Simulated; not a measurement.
# Co2GaTa, r2SCAN +U: a self-consistent calculation at fixed positions

Program: an electronic-structure code (development build), plane waves with its own PAW datasets. The cell is a known structure type with other elements put in, at an estimated volume. It was generated, and needn't be a real material.

## Input

Lengths are in Å, energies in eV and positions fractional. Keys for the starting density, mixing and convergence are left out.

```yaml
crystal:
  lattice:
    - [0.0, 3.02666, 3.02666]
    - [3.02666, 0.0, 3.02666]
    - [3.02666, 3.02666, 0.0]
  atoms:
    - { symbol: Co, position: [0.25, 0.25, 0.25] }
    - { symbol: Co, position: [0.75, 0.75, 0.75] }
    - { symbol: Ga, position: [0.0, 0.0, 0.0] }
    - { symbol: Ta, position: [0.5, 0.5, 0.5] }
kpoints:
  mp_grid: { grid: [5, 5, 5], shift: [0.0, 0.0, 0.0] }
magnetization:
  spin_polarized: false
scf:
  occupations: { method: cold, width: 0.1276 }
  lower_state_search: "off"
hamiltonian:
  pseudopotentials: { kind: paw }
  xc: r2scan
  hubbard:
    projectors: all-electron-ortho-atomic
    sites: [{ species: Co, l: d, u: 4.14, j: 0.78 }]
basis:
  ecutwfc: 500
```

## Result

- Free energy: -23992.9077 eV per cell, -5998.2269 eV per atom (its zero depends on the PAW datasets)
- Energy extrapolated to zero smearing: -23992.9073 eV per cell
- Valence electrons: 60
- k-points at the start of the run: 10
- Spin: not polarised

Electrons near each atom are the smooth valence density's integral over a sphere (radii in Å: Co 1.39, Ga 1.40, Ta 1.40). The spheres may overlap, only waves up to 11 Å⁻¹ are summed, and the values aren't ionic charges.

| Atom | Electrons |
|---|---|
| Co 1 | 16.97 |
| Co 2 | 16.97 |
| Ga 3 | 12.32 |
| Ta 4 | 11.19 |

Eigenvalues of the Hubbard occupation matrices (for one spin):

- Co 1 3d: 0.74 0.74 0.85 0.85 0.85
- Co 2 3d: 0.74 0.74 0.85 0.85 0.85

Long-wave Fourier components of the smooth valence density, as the integral over the cell of the density times exp(-iG·r), in electrons:

| h k l | d, Å | Re | Im |
|---|---|---|---|
| 0 0 1 | 3.495 | 2.18 | 0.00 |
| 0 1 0 | 3.495 | 2.18 | 0.00 |
| 1 0 0 | 3.495 | 2.18 | 0.00 |
| 1 1 1 | 3.495 | 2.18 | 0.00 |
| 0 1 1 | 3.027 | -9.83 | 0.00 |
| 1 0 1 | 3.027 | -9.83 | 0.00 |
| 1 1 0 | 3.027 | -9.83 | 0.00 |
| 0 1 -1 | 2.140 | 31.5 | 0.00 |
| 1 0 -1 | 2.140 | 31.5 | 0.00 |
| 1 1 2 | 2.140 | 31.5 | 0.00 |
| 1 2 1 | 2.140 | 31.5 | 0.00 |
| 1 -1 0 | 2.140 | 31.5 | 0.00 |
| 2 1 1 | 2.140 | 31.5 | 0.00 |
| 0 1 2 | 1.825 | 3.65 | 0.00 |

This state isn't known to be the ground state. Spin polarisation was switched off, and a magnetic state may lie much lower.
